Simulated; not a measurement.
# Cu6S4K2, PBE: a self-consistent calculation at fixed positions

Program: an electronic-structure code (development build), plane waves with its own PAW datasets. The cell is strained, with displaced atoms. It was generated, and needn't be a real material.

## Input

Lengths are in Å, energies in eV and positions fractional. Keys for the starting density, mixing and convergence are left out.

```yaml
crystal:
  lattice:
    - [-0.069588, 3.921909, 0.05651]
    - [7.140442, -2.091216, -0.013251]
    - [3.123269, -0.16499, -7.507114]
  atoms:
    - { symbol: Cu, position: [0.098901, 0.125932, 0.606765] }
    - { symbol: Cu, position: [0.97279, 0.875843, 0.411529] }
    - { symbol: S, position: [0.207342, 0.380595, 0.314512] }
    - { symbol: S, position: [0.814422, 0.608902, 0.677088] }
    - { symbol: Cu, position: [0.703691, 0.39363, 0.533799] }
    - { symbol: Cu, position: [0.287901, 0.618574, 0.423922] }
    - { symbol: K, position: [0.138494, 0.277744, 0.963198] }
    - { symbol: K, position: [0.892933, 0.739928, 0.038989] }
    - { symbol: Cu, position: [0.607839, 0.184281, 0.359925] }
    - { symbol: Cu, position: [0.410606, 0.80981, 0.640402] }
    - { symbol: S, position: [0.513274, 0.028237, 0.770629] }
    - { symbol: S, position: [0.512069, 0.962154, 0.224275] }
kpoints:
  mp_grid: { grid: [5, 3, 3], shift: [0.0, 0.5, 0.0] }
magnetization:
  spin_polarized: false
scf:
  occupations: { method: fermi_dirac }
  lower_state_search: "off"
hamiltonian:
  pseudopotentials: { kind: paw }
  xc: pbe
basis:
  ecutwfc: 420
```

## Result

- Free energy: -46439.9477 eV per cell, -3869.9956 eV per atom (its zero depends on the PAW datasets)
- Energy extrapolated to zero smearing: -46439.9451 eV per cell
- Valence electrons: 156
- k-points at the start of the run: 23
- Spin: not polarised

Electrons near each atom are the smooth valence density's integral over a sphere (radii in Å: Cu 1.40, S 1.32, K 1.40). The spheres may overlap, only waves up to 11 Å⁻¹ are summed, and the values aren't ionic charges.

| Atom | Electrons |
|---|---|
| Cu 1 | 18.78 |
| Cu 2 | 18.74 |
| S 3 | 5.51 |
| S 4 | 5.47 |
| Cu 5 | 18.76 |
| Cu 6 | 18.82 |
| K 7 | 7.88 |
| K 8 | 7.89 |
| Cu 9 | 18.80 |
| Cu 10 | 18.82 |
| S 11 | 5.53 |
| S 12 | 5.48 |

Long-wave Fourier components of the smooth valence density, as the integral over the cell of the density times exp(-iG·r), in electrons:

| h k l | d, Å | Re | Im |
|---|---|---|---|
| 0 0 1 | 7.511 | -73.7 | -2.97 |
| 0 1 0 | 6.565 | 12.4 | 1.32 |
| 0 1 1 | 6.268 | -4.41 | 2.79 |
| 0 1 -1 | 4.211 | 1.50 | -3.89 |
| 0 1 2 | 3.979 | -13.1 | -5.25 |
| 1 -1 0 | 3.778 | -8.93 | -5.06 |
| 0 0 2 | 3.756 | 27.1 | 4.57 |
| 1 0 0 | 3.732 | -1.80 | -5.70 |
| 1 -1 -1 | 3.579 | 15.9 | 1.15 |
| 0 2 1 | 3.545 | -2.51 | -0.03 |
| 1 0 1 | 3.456 | 13.8 | 1.72 |
| 0 2 0 | 3.283 | -20.6 | 0.42 |
| 1 0 -1 | 3.240 | -0.65 | 2.11 |
| 1 -1 1 | 3.203 | 5.29 | 11.3 |

This state isn't known to be the ground state.
